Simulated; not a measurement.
# TaCuN2, HSE06 with spin-orbit coupling: a self-consistent calculation at fixed positions

Program: an electronic-structure code (development build), plane waves with its own PAW datasets. The cell is strained, with displaced atoms. It was generated, and needn't be a real material.

## Input

Lengths are in Å, energies in eV and positions fractional. Keys for the starting density, mixing and convergence are left out.

```yaml
crystal:
  lattice:
    - [3.134404, -0.001007, 0.00067]
    - [-1.568074, 2.718267, 0.002605]
    - [0.001824, -1.805547, 5.803556]
  atoms:
    - { symbol: Ta, position: [0.503408, 0.039396, 0.505508] }
    - { symbol: Cu, position: [0.992865, 0.967232, 0.99677], spin: 1, spin_axis: [0.0003, -0.29707, 0.95486] }
    - { symbol: "N", position: [0.11954, 0.238552, 0.343699] }
    - { symbol: "N", position: [0.896967, 0.781535, 0.645919] }
kpoints:
  mp_grid: { grid: [4, 4, 2], shift: [0, 0, 0] }
magnetization:
  noncollinear: true
  spin_orbit: true
scf:
  occupations: { method: methfessel_paxton, width: 0.0306 }
hamiltonian:
  pseudopotentials: { kind: paw_fr }
  xc: hse06
basis:
  ecutwfc: 420
```

## Result

The hybrid ran on the mesh above. Its free energy and density were then corrected to a 7×7×3 mesh, by adding the change that a PBE run showed between the two meshes.

- Free energy: -17330.9713 eV per cell, -4332.7428 eV per atom (its zero depends on the PAW datasets)
- Valence electrons: 42
- k-points at the start of the run: 32
- Spin: spinor wavefunctions, with every site's spin moment under 0.01 μB

Electrons near each atom are the smooth valence density's integral over a sphere (radii in Å: Ta 1.40, Cu 1.40, N 1.02). The spheres may overlap, only waves up to 11 Å⁻¹ are summed, and the values aren't ionic charges.

| Atom | Electrons |
|---|---|
| Ta 1 | 12.07 |
| Cu 2 | 18.47 |
| N 3 | 5.18 |
| N 4 | 5.28 |

Long-wave Fourier components of the smooth valence density, as its integral over the cell times exp(-iG·r), in electrons:

| h k l | d, Å | Re | Im |
|---|---|---|---|
| 0 0 1 | 5.806 | 1.73 | 0.51 |
| 0 0 2 | 2.903 | 18.4 | 0.00 |
| 0 1 -1 | 2.684 | 12.8 | 3.30 |
| 1 -1 0 | 2.684 | 12.9 | -3.45 |
| 1 0 0 | 2.683 | 13.1 | 0.48 |
| 0 1 0 | 2.596 | 19.3 | 1.42 |
| 1 -1 1 | 2.592 | 19.4 | -0.83 |
| 1 0 -1 | 2.591 | 19.3 | 0.35 |
| 1 -1 -1 | 2.305 | 11.6 | -1.01 |
| 1 0 1 | 2.305 | 12.0 | 0.69 |
| 0 1 -2 | 2.303 | 11.8 | 1.93 |
| 0 1 1 | 2.145 | 3.71 | 3.95 |
| 1 -1 2 | 2.141 | 3.89 | -2.38 |
| 1 0 -2 | 2.140 | 4.06 | 0.34 |

This state isn't known to be the ground state.
